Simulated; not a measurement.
# ZrO2, PBE: a self-consistent calculation at fixed positions

Program: an electronic-structure code (development build), plane waves with its own PAW datasets. The cell is a known structure type with other elements put in, at an estimated volume. It was generated, and needn't be a real material.

## Input

Lengths are in Å, energies in eV and positions fractional. Keys for the starting density, mixing and convergence are left out.

```yaml
crystal:
  lattice:
    - [0.0, 2.409647, 2.409647]
    - [2.409647, 0.0, 2.409647]
    - [2.409647, 2.409647, 0.0]
  atoms:
    - { symbol: Zr, position: [0.0, 0.0, 0.0] }
    - { symbol: O, position: [0.25, 0.25, 0.25] }
    - { symbol: O, position: [0.75, 0.75, 0.75] }
kpoints:
  mp_grid: { grid: [6, 6, 6], shift: [0.0, 0.0, 0.0] }
magnetization:
  spin_polarized: false
scf:
  occupations: { method: fermi_dirac }
  lower_state_search: "off"
hamiltonian:
  pseudopotentials: { kind: paw }
  xc: pbe
basis:
  ecutwfc: 420
```

## Result

- Free energy: -5322.9157 eV per cell, -1774.3052 eV per atom (its zero depends on the PAW datasets)
- Energy extrapolated to zero smearing: -5322.9157 eV per cell
- Valence electrons: 24
- k-points at the start of the run: 16
- Spin: not polarised

Electrons near each atom are the smooth valence density's integral over a sphere (radii in Å: Zr 1.40, O 0.95). The spheres may overlap, only waves up to 11 Å⁻¹ are summed, and the values aren't ionic charges.

| Atom | Electrons |
|---|---|
| Zr 1 | 10.86 |
| O 2 | 5.96 |
| O 3 | 5.96 |

Long-wave Fourier components of the smooth valence density, as its integral over the cell times exp(-iG·r), in electrons:

| h k l | d, Å | Re | Im |
|---|---|---|---|
| 0 0 1 | 2.782 | 5.43 | 0.00 |
| 0 1 0 | 2.782 | 5.43 | 0.00 |
| 1 0 0 | 2.782 | 5.43 | 0.00 |
| 1 1 1 | 2.782 | 5.43 | 0.00 |
| 0 1 1 | 2.410 | -3.31 | 0.00 |
| 1 0 1 | 2.410 | -3.31 | 0.00 |
| 1 1 0 | 2.410 | -3.31 | 0.00 |
| 0 1 -1 | 1.704 | 6.99 | 0.00 |
| 1 0 -1 | 1.704 | 6.99 | 0.00 |
| 1 1 2 | 1.704 | 6.99 | 0.00 |
| 1 -1 0 | 1.704 | 6.99 | 0.00 |
| 1 2 1 | 1.704 | 6.99 | 0.00 |
| 2 1 1 | 1.704 | 6.99 | 0.00 |
| 0 1 2 | 1.453 | 1.24 | 0.00 |

This state isn't known to be the ground state.
